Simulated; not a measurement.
# CoCr, a composed functional: a self-consistent calculation at fixed positions

Program: an electronic-structure code (development build), plane waves with its own PAW datasets. The cell is a known structure type with other elements put in, then strained and with its atoms displaced. It was generated, and needn't be a real material.

## Input

Lengths are in Å, energies in eV and positions fractional. Keys for the starting density, mixing and convergence are left out.

```yaml
crystal:
  lattice:
    - [2.674625, 0.038102, 0.008939]
    - [0.038102, 2.603084, -0.012538]
    - [0.008939, -0.012538, 2.649168]
  atoms:
    - { symbol: Co, position: [0.955099, 0.949594, 0.958511] }
    - { symbol: Cr, position: [0.402152, 0.469456, 0.448008] }
kpoints:
  mp_grid: { grid: [4, 5, 4], shift: [0, 0, 0] }
magnetization:
  spin_polarized: false
scf:
  occupations: { method: methfessel_paxton, width: 0.029 }
hamiltonian:
  pseudopotentials: { kind: paw }
  xc:
    exchange: pbe
    correlation: pbe
    exx: { coeff: 0.185, omega: 0.336 }
basis:
  ecutwfc: 420
```

## Result

The hybrid ran on the mesh above. Its free energy and density were then corrected to a 7×7×7 mesh, by adding the change that a PBE run showed between the two meshes.

- Free energy: -8498.7050 eV per cell, -4249.3525 eV per atom (its zero depends on the PAW datasets)
- Valence electrons: 31
- k-points at the start of the run: 42
- Spin: not polarised

Electrons near each atom are the smooth valence density's integral over a sphere (radii in Å: Co 1.39, Cr 1.40). The spheres may overlap, only waves up to 11 Å⁻¹ are summed, and the values aren't ionic charges.

| Atom | Electrons |
|---|---|
| Co 1 | 18.16 |
| Cr 2 | 14.65 |

Long-wave Fourier components of the smooth valence density, as its integral over the cell times exp(-iG·r), in electrons:

| h k l | d, Å | Re | Im |
|---|---|---|---|
| 1 0 0 | 2.674 | 4.36 | -1.73 |
| 0 0 1 | 2.649 | 3.28 | 0.28 |
| 0 1 0 | 2.602 | 2.80 | 2.04 |
| 1 1 0 | 1.892 | 11.7 | 9.54 |
| 1 0 1 | 1.888 | 11.4 | 9.62 |
| 1 0 -1 | 1.875 | 14.8 | 1.91 |
| 0 1 -1 | 1.865 | 14.9 | -0.31 |
| 0 1 1 | 1.847 | 12.6 | 7.80 |
| 1 -1 0 | 1.838 | 14.2 | 2.11 |
| 1 1 -1 | 1.541 | 2.75 | 0.28 |
| 1 1 1 | 1.538 | 2.77 | 1.31 |
| 1 -1 1 | 1.519 | 3.63 | -1.49 |
| 1 -1 -1 | 1.502 | 2.30 | -2.47 |
| 2 0 0 | 1.337 | 6.28 | 6.54 |

This state isn't known to be the ground state.
